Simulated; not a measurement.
# Cs4Ge2As4, r2SCAN: a self-consistent calculation at fixed positions

Program: an electronic-structure code (development build), plane waves with its own PAW datasets. The cell is a known structure type with other elements put in, at an estimated volume, with no exact symmetry. It was generated, and needn't be a real material.

## Input

Lengths are in Å, energies in eV and positions fractional. Keys for the starting density, mixing and convergence are left out.

```yaml
crystal:
  lattice:
    - [-0.03992024, 0.00872517, 6.8823447]
    - [7.18885223, -3.83539375, 3.39424404]
    - [7.20686041, 3.79386207, -3.47839602]
  atoms:
    - { symbol: Cs, position: [0.346315, 0.010739, 0.698731] }
    - { symbol: Cs, position: [0.661327, 0.997573, 0.313474] }
    - { symbol: Cs, position: [0.155435, 0.702602, 0.018678] }
    - { symbol: Cs, position: [0.834626, 0.312233, 0.982077] }
    - { symbol: Ge, position: [0.252334, 0.514573, 0.49029] }
    - { symbol: Ge, position: [0.75814, 0.504107, 0.497979] }
    - { symbol: As, position: [0.336469, 0.773749, 0.42783] }
    - { symbol: As, position: [0.671477, 0.236261, 0.566916] }
    - { symbol: As, position: [0.15437, 0.431906, 0.779906] }
    - { symbol: As, position: [0.831824, 0.572038, 0.233539] }
kpoints:
  mp_grid: { grid: [4, 3, 3], shift: [0.0, 0.0, 0.0] }
magnetization:
  spin_polarized: false
scf:
  occupations: { method: fermi_dirac, width: 0.0311 }
  lower_state_search: "off"
hamiltonian:
  pseudopotentials: { kind: paw }
  xc: r2scan
basis:
  ecutwfc: 500
```

## Result

- Free energy: -50812.6956 eV per cell, -5081.2696 eV per atom (its zero depends on the PAW datasets)
- Energy extrapolated to zero smearing: -50812.6956 eV per cell
- Valence electrons: 124
- k-points at the start of the run: 19
- Spin: not polarised

Electrons near each atom are the smooth valence density's integral over a sphere (radii in Å: Cs 1.40, Ge 1.40, As 1.40). The spheres may overlap, only waves up to 11 Å⁻¹ are summed, and the values aren't ionic charges.

| Atom | Electrons |
|---|---|
| Cs 1 | 6.68 |
| Cs 2 | 6.70 |
| Cs 3 | 6.70 |
| Cs 4 | 6.70 |
| Ge 5 | 12.76 |
| Ge 6 | 12.85 |
| As 7 | 14.03 |
| As 8 | 14.01 |
| As 9 | 13.95 |
| As 10 | 14.03 |

Long-wave Fourier components of the smooth valence density, as its integral over the cell times exp(-iG·r), in electrons:

| h k l | d, Å | Re | Im |
|---|---|---|---|
| 0 1 1 | 7.197 | 35.0 | -0.72 |
| 0 1 0 | 6.763 | -38.1 | 1.54 |
| 0 0 1 | 6.731 | -37.6 | -1.34 |
| 1 0 -1 | 6.237 | 2.19 | -2.56 |
| 1 1 0 | 6.181 | -0.21 | -1.70 |
| 1 0 0 | 5.119 | 1.13 | 1.23 |
| 1 1 -1 | 5.106 | -2.94 | 1.80 |
| 1 -1 -1 | 4.196 | 24.8 | 1.13 |
| 1 0 -2 | 4.174 | -26.1 | -0.14 |
| 1 2 0 | 4.155 | 24.2 | 0.16 |
| 1 1 1 | 4.147 | -23.2 | 0.13 |
| 0 2 1 | 4.074 | -24.9 | 2.74 |
| 0 1 2 | 4.053 | -23.1 | -1.84 |
| 1 -1 -2 | 3.958 | 2.76 | 1.50 |

This state isn't known to be the ground state.
